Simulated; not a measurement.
# Nb2Se8Cu2Cs4S, r2SCAN +U: a self-consistent calculation at fixed positions

Program: an electronic-structure code (development build), plane waves with its own PAW datasets. The cell is a crystal's, with a point defect. It was generated, and needn't be a real material.

## Input

Lengths are in Å, energies in eV and positions fractional. Keys for the starting density, mixing and convergence are left out.

```yaml
crystal:
  lattice:
    - [-5.964407, 0.039723, 0.11765]
    - [2.72459, -0.306189, 12.666553]
    - [2.932633, 7.309384, -0.222006]
  atoms:
    - { symbol: Nb, position: [0.636451, 0.247808, 0.25024] }
    - { symbol: Nb, position: [0.362899, 0.747434, 0.750312] }
    - { symbol: Se, position: [0.819203, 0.356325, 0.04941] }
    - { symbol: Se, position: [0.535545, 0.357817, 0.440099] }
    - { symbol: Se, position: [0.903642, 0.14258, 0.431608] }
    - { symbol: Se, position: [0.233846, 0.138459, 0.066166] }
    - { symbol: Se, position: [0.165251, 0.64171, 0.943009] }
    - { symbol: Se, position: [0.46799, 0.640913, 0.559288] }
    - { symbol: Se, position: [0.086212, 0.85569, 0.564921] }
    - { symbol: Se, position: [0.765716, 0.854778, 0.94163] }
    - { symbol: Cu, position: [0.115352, 0.249511, 0.251603] }
    - { symbol: Cu, position: [0.886497, 0.752567, 0.754538] }
    - { symbol: Cs, position: [0.191858, 0.387174, 0.74896] }
    - { symbol: Cs, position: [0.556355, 0.107339, 0.750054] }
    - { symbol: Cs, position: [0.804361, 0.606453, 0.248303] }
    - { symbol: Cs, position: [0.443819, 0.891685, 0.246263] }
    - { symbol: S, position: [0.066059, 0.04546, 0.333459] }
kpoints:
  mp_grid: { grid: [4, 2, 3], shift: [0.5, 0.0, 0.0] }
magnetization:
  spin_polarized: false
scf:
  occupations: { method: fermi_dirac, width: 0.0267 }
  lower_state_search: "off"
hamiltonian:
  pseudopotentials: { kind: paw }
  xc: r2scan
  hubbard:
    projectors: all-electron-ortho-atomic
    sites: [{ species: Cu, l: d, u: 5.55, j: 0.82 }]
basis:
  ecutwfc: 500
```

## Result

- Free energy: -89879.1544 eV per cell, -5287.0091 eV per atom (its zero depends on the PAW datasets)
- Energy extrapolated to zero smearing: -89879.1544 eV per cell
- Valence electrons: 234
- k-points at the start of the run: 12
- Spin: not polarised

Electrons near each atom are the smooth valence density's integral over a sphere (radii in Å: Nb 1.40, Se 1.40, Cu 1.40, Cs 1.40, S 1.32). The spheres may overlap, only waves up to 11 Å⁻¹ are summed, and the values aren't ionic charges.

| Atom | Electrons |
|---|---|
| Nb 1 | 11.48 |
| Nb 2 | 11.40 |
| Se 3 | 15.07 |
| Se 4 | 15.13 |
| Se 5 | 15.53 |
| Se 6 | 15.09 |
| Se 7 | 15.09 |
| Se 8 | 15.14 |
| Se 9 | 15.14 |
| Se 10 | 15.11 |
| Cu 11 | 18.62 |
| Cu 12 | 18.64 |
| Cs 13 | 6.68 |
| Cs 14 | 6.70 |
| Cs 15 | 6.69 |
| Cs 16 | 6.69 |
| S 17 | 5.50 |

Eigenvalues of the Hubbard occupation matrices (for one spin):

- Cu 11 3d: 0.98 0.98 0.99 0.99 1.00
- Cu 12 3d: 0.97 0.98 0.99 0.99 0.99

Long-wave Fourier components of the smooth valence density, as its integral over the cell times exp(-iG·r), in electrons:

| h k l | d, Å | Re | Im |
|---|---|---|---|
| 0 1 0 | 12.708 | 5.76 | -1.39 |
| 0 0 1 | 7.323 | -1.21 | -4.84 |
| 0 1 -1 | 6.473 | 73.4 | 6.99 |
| 0 2 0 | 6.354 | -72.9 | -3.12 |
| 0 1 1 | 6.225 | -76.9 | -3.62 |
| 1 0 0 | 5.445 | 21.6 | -0.36 |
| 1 0 -1 | 5.430 | 12.9 | 4.47 |
| 1 -1 0 | 5.399 | 16.0 | -2.31 |
| 1 -1 -1 | 5.309 | -19.8 | 3.13 |
| 0 2 -1 | 4.910 | 2.91 | 5.22 |
| 1 1 -1 | 4.727 | -9.36 | 4.01 |
| 0 2 1 | 4.696 | -7.20 | -2.44 |
| 1 1 0 | 4.686 | 18.9 | -1.46 |
| 1 -2 0 | 4.599 | 14.6 | -0.67 |

This state isn't known to be the ground state.
